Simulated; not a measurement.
# Gd2Eu2C3, a composed functional: a self-consistent calculation at fixed positions

Program: an electronic-structure code (development build), plane waves with its own PAW datasets. The cell is a known structure type with other elements put in, at an estimated volume. It was generated, and needn't be a real material.

## Input

Lengths are in Å, energies in eV and positions fractional. Keys for the starting density, mixing and convergence are left out.

```yaml
crystal:
  lattice:
    - [0.0, 3.698857, 0.0]
    - [6.538411, -1.849428, 0.0]
    - [2.488738, 0.0, -5.831943]
  atoms:
    - { symbol: Gd, position: [0.39147, 0.78294, 0.81937] }
    - { symbol: Gd, position: [0.60853, 0.21706, 0.18063] }
    - { symbol: Eu, position: [0.15766, 0.31532, 0.6741] }
    - { symbol: Eu, position: [0.84234, 0.68468, 0.3259] }
    - { symbol: C, position: [0.2512, 0.5024, 0.268] }
    - { symbol: C, position: [0.7488, 0.4976, 0.732] }
    - { symbol: C, position: [0.0, 0.0, 0.0] }
kpoints:
  mp_grid: { grid: [5, 3, 3], shift: [0.5, 0.0, 0.0] }
magnetization:
  spin_polarized: false
scf:
  occupations: { method: gaussian, width: 0.0374 }
  lower_state_search: standard
hamiltonian:
  pseudopotentials: { kind: paw }
  xc: { exchange: r2scan, correlation: pbesol }
basis:
  ecutwfc: 500
```

## Result

- Free energy: -37024.1110 eV per cell, -5289.1587 eV per atom (its zero depends on the PAW datasets)
- Energy extrapolated to zero smearing: -37024.1089 eV per cell
- Valence electrons: 82
- k-points at the start of the run: 23
- Spin: not polarised

Electrons near each atom are the smooth valence density's integral over a sphere (radii in Å: Gd 1.40, Eu 1.40, C 1.06). The spheres may overlap, only waves up to 11 Å⁻¹ are summed, and the values aren't ionic charges.

| Atom | Electrons |
|---|---|
| Gd 1 | 15.77 |
| Gd 2 | 15.77 |
| Eu 3 | 15.09 |
| Eu 4 | 15.09 |
| C 5 | 3.73 |
| C 6 | 3.73 |
| C 7 | 3.62 |

Long-wave Fourier components of the smooth valence density, as its integral over the cell times exp(-iG·r), in electrons:

| h k l | d, Å | Re | Im |
|---|---|---|---|
| 0 1 0 | 6.014 | -8.97 | 0.00 |
| 0 0 1 | 5.832 | 2.68 | 0.00 |
| 0 1 1 | 5.371 | 8.48 | 0.00 |
| 0 1 -1 | 3.548 | 13.1 | 0.00 |
| 1 -1 0 | 3.535 | -3.60 | 0.00 |
| 1 0 0 | 3.535 | -3.60 | 0.00 |
| 0 2 1 | 3.240 | -21.9 | 0.00 |
| 1 0 1 | 3.191 | 12.6 | 0.00 |
| 1 -1 -1 | 3.191 | 12.6 | 0.00 |
| 0 1 2 | 3.155 | -21.8 | 0.00 |
| 0 2 0 | 3.007 | -24.9 | 0.00 |
| 0 0 2 | 2.916 | -26.5 | 0.00 |
| 1 0 -1 | 2.880 | -29.7 | 0.00 |
| 1 -1 1 | 2.880 | -29.7 | 0.00 |

This state isn't known to be the ground state.
